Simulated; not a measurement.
# Sn2Pt6, r2SCAN: a self-consistent calculation at fixed positions

Program: an electronic-structure code (development build), plane waves with its own PAW datasets. The cell is a known structure type with other elements put in, then strained and with its atoms displaced. It was generated, and needn't be a real material.

## Input

Lengths are in Å, energies in eV and positions fractional. Keys for the starting density, mixing and convergence are left out.

```yaml
crystal:
  lattice:
    - [2.992429, 5.126966, -0.016178]
    - [-2.867142, 5.054632, 0.006117]
    - [-0.017895, -0.004663, 4.703716]
  atoms:
    - { symbol: Sn, position: [0.320471, 0.355668, 0.245079] }
    - { symbol: Sn, position: [0.661775, 0.661093, 0.778769] }
    - { symbol: Pt, position: [0.835146, 0.828353, 0.271054] }
    - { symbol: Pt, position: [0.160447, 0.668993, 0.754263] }
    - { symbol: Pt, position: [0.33409, 0.837623, 0.240911] }
    - { symbol: Pt, position: [0.167009, 0.169675, 0.760983] }
    - { symbol: Pt, position: [0.82255, 0.347609, 0.251198] }
    - { symbol: Pt, position: [0.660684, 0.15765, 0.751322] }
kpoints:
  mp_grid: { grid: [4, 4, 4], shift: [0.5, 0.0, 0.5] }
magnetization:
  spin_polarized: false
scf:
  occupations: { method: fermi_dirac }
  lower_state_search: "off"
hamiltonian:
  pseudopotentials: { kind: paw }
  xc: r2scan
basis:
  ecutwfc: 500
```

## Result

- Free energy: -87299.9161 eV per cell, -10912.4895 eV per atom (its zero depends on the PAW datasets)
- Energy extrapolated to zero smearing: -87299.8498 eV per cell
- Valence electrons: 136
- k-points at the start of the run: 32
- Spin: not polarised

Electrons near each atom are the smooth valence density's integral over a sphere (radii in Å: Sn 1.40, Pt 1.40). The spheres may overlap, only waves up to 11 Å⁻¹ are summed, and the values aren't ionic charges.

| Atom | Electrons |
|---|---|
| Sn 1 | 12.21 |
| Sn 2 | 12.23 |
| Pt 3 | 16.96 |
| Pt 4 | 16.97 |
| Pt 5 | 16.96 |
| Pt 6 | 16.94 |
| Pt 7 | 16.96 |
| Pt 8 | 16.93 |

Long-wave Fourier components of the smooth valence density, as its integral over the cell times exp(-iG·r), in electrons:

| h k l | d, Å | Re | Im |
|---|---|---|---|
| 1 0 0 | 5.132 | 3.48 | -0.17 |
| 1 1 0 | 5.090 | 2.22 | 0.41 |
| 0 1 0 | 5.024 | 1.61 | 1.82 |
| 0 0 1 | 4.704 | 2.61 | -0.06 |
| 1 0 -1 | 3.481 | -7.42 | -1.75 |
| 1 1 -1 | 3.458 | 6.55 | -2.83 |
| 1 0 1 | 3.455 | 4.09 | -2.01 |
| 1 1 1 | 3.451 | -6.45 | -4.13 |
| 0 1 1 | 3.443 | 5.62 | 2.31 |
| 0 1 -1 | 3.424 | -7.73 | -2.56 |
| 2 1 0 | 2.968 | -5.46 | 1.27 |
| 1 -1 0 | 2.929 | -5.48 | -0.85 |
| 1 2 0 | 2.905 | -5.61 | 1.16 |
| 2 0 0 | 2.566 | -34.7 | -2.03 |

This state isn't known to be the ground state.
